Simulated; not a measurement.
# S8C8N8Ag8, PBE: a self-consistent calculation at fixed positions

Program: an electronic-structure code (development build), plane waves with its own PAW datasets. The cell is a slab in vacuum. It was generated, and needn't be a real material.

## Input

Lengths are in Å, energies in eV and positions fractional. Keys for the starting density, mixing and convergence are left out.

```yaml
crystal:
  lattice:
    - [4.149063, 0.0, 0.0]
    - [0.062231, 7.064167, 0.0]
    - [0.0, 0.0, 32.211594]
  atoms:
    - { symbol: S, position: [0.025774, 0.551652, 0.197485] }
    - { symbol: S, position: [0.080788, 0.601576, 0.558894] }
    - { symbol: S, position: [0.50014, 0.975443, 0.015998] }
    - { symbol: S, position: [0.549238, 0.025624, 0.377735] }
    - { symbol: S, position: [0.009815, 0.477553, 0.025372] }
    - { symbol: S, position: [0.054512, 0.526979, 0.386217] }
    - { symbol: S, position: [0.523345, 0.054192, 0.20567] }
    - { symbol: S, position: [0.581121, 0.100845, 0.565301] }
    - { symbol: C, position: [0.022543, 0.677346, 0.14948] }
    - { symbol: C, position: [0.073646, 0.728812, 0.510113] }
    - { symbol: C, position: [0.544659, 0.88933, 0.329762] }
    - { symbol: C, position: [0.597224, 0.938842, 0.69075] }
    - { symbol: C, position: [0.008397, 0.35091, 0.073271] }
    - { symbol: C, position: [0.064565, 0.404642, 0.433392] }
    - { symbol: C, position: [0.538623, 0.18883, 0.252843] }
    - { symbol: C, position: [0.582437, 0.238642, 0.613775] }
    - { symbol: "N", position: [0.023736, 0.774277, 0.122559] }
    - { symbol: "N", position: [0.070445, 0.825887, 0.482058] }
    - { symbol: "N", position: [0.539673, 0.778767, 0.301793] }
    - { symbol: "N", position: [0.586091, 0.833672, 0.66337] }
    - { symbol: "N", position: [0.012233, 0.256854, 0.101333] }
    - { symbol: "N", position: [0.061587, 0.305182, 0.460383] }
    - { symbol: "N", position: [0.541129, 0.297224, 0.28179] }
    - { symbol: "N", position: [0.594849, 0.343755, 0.642141] }
    - { symbol: Ag, position: [0.028906, 0.191366, 0.163478] }
    - { symbol: Ag, position: [0.068417, 0.242667, 0.524394] }
    - { symbol: Ag, position: [0.548418, 0.377583, 0.343205] }
    - { symbol: Ag, position: [0.593826, 0.425735, 0.704249] }
    - { symbol: Ag, position: [0.011442, 0.837218, 0.060162] }
    - { symbol: Ag, position: [0.052576, 0.888491, 0.420364] }
    - { symbol: Ag, position: [0.536719, 0.706233, 0.239884] }
    - { symbol: Ag, position: [0.584763, 0.75201, 0.600227] }
kpoints:
  mp_grid: { grid: [4, 3, 1], shift: [0.5, 0.5, 0.0] }
magnetization:
  spin_polarized: false
scf:
  occupations: { method: fermi_dirac }
  lower_state_search: "off"
hamiltonian:
  pseudopotentials: { kind: paw }
  xc: pbe
basis:
  ecutwfc: 420
```

## Result

- Free energy: -73004.2602 eV per cell, -2281.3831 eV per atom (its zero depends on the PAW datasets)
- Energy extrapolated to zero smearing: -73004.1221 eV per cell
- Valence electrons: 272
- k-points at the start of the run: 6
- Spin: not polarised

Electrons near each atom are the smooth valence density's integral over a sphere (radii in Å: S 1.32, C 1.06, N 1.02, Ag 1.40). The spheres may overlap, only waves up to 11 Å⁻¹ are summed, and the values aren't ionic charges.

| Atom | Electrons |
|---|---|
| S 1 | 5.42 |
| S 2 | 5.38 |
| S 3 | 4.89 |
| S 4 | 5.38 |
| S 5 | 5.27 |
| S 6 | 5.48 |
| S 7 | 5.42 |
| S 8 | 5.35 |
| C 9 | 4.93 |
| C 10 | 4.78 |
| C 11 | 4.53 |
| C 12 | 4.50 |
| C 13 | 4.85 |
| C 14 | 4.92 |
| C 15 | 4.51 |
| C 16 | 4.55 |
| N 17 | 5.51 |
| N 18 | 5.44 |
| N 19 | 5.28 |
| N 20 | 5.37 |
| N 21 | 5.47 |
| N 22 | 5.46 |
| N 23 | 5.24 |
| N 24 | 5.30 |
| Ag 25 | 18.04 |
| Ag 26 | 18.01 |
| Ag 27 | 18.02 |
| Ag 28 | 17.81 |
| Ag 29 | 17.94 |
| Ag 30 | 18.05 |
| Ag 31 | 18.03 |
| Ag 32 | 18.01 |

Long-wave Fourier components of the smooth valence density, as its integral over the cell times exp(-iG·r), in electrons:

| h k l | d, Å | Re | Im |
|---|---|---|---|
| 0 0 1 | 32.212 | -60.8 | -68.3 |
| 0 0 2 | 16.106 | 6.42 | -56.6 |
| 0 0 3 | 10.737 | 14.7 | -9.75 |
| 0 0 4 | 8.053 | -7.97 | -2.18 |
| 0 1 0 | 7.064 | -1.84 | 5.47 |
| 0 1 1 | 6.900 | 10.5 | -3.98 |
| 0 1 -1 | 6.900 | 5.13 | 17.5 |
| 0 1 2 | 6.469 | 30.0 | 4.25 |
| 0 1 -2 | 6.469 | 20.2 | 8.78 |
| 0 0 5 | 6.442 | 5.55 | -7.10 |
| 0 1 3 | 5.902 | -23.7 | 7.83 |
| 0 1 -3 | 5.902 | -11.6 | 23.4 |
| 0 0 6 | 5.369 | -3.34 | -41.4 |
| 0 1 4 | 5.311 | 1.99 | 0.55 |

This state isn't known to be the ground state.
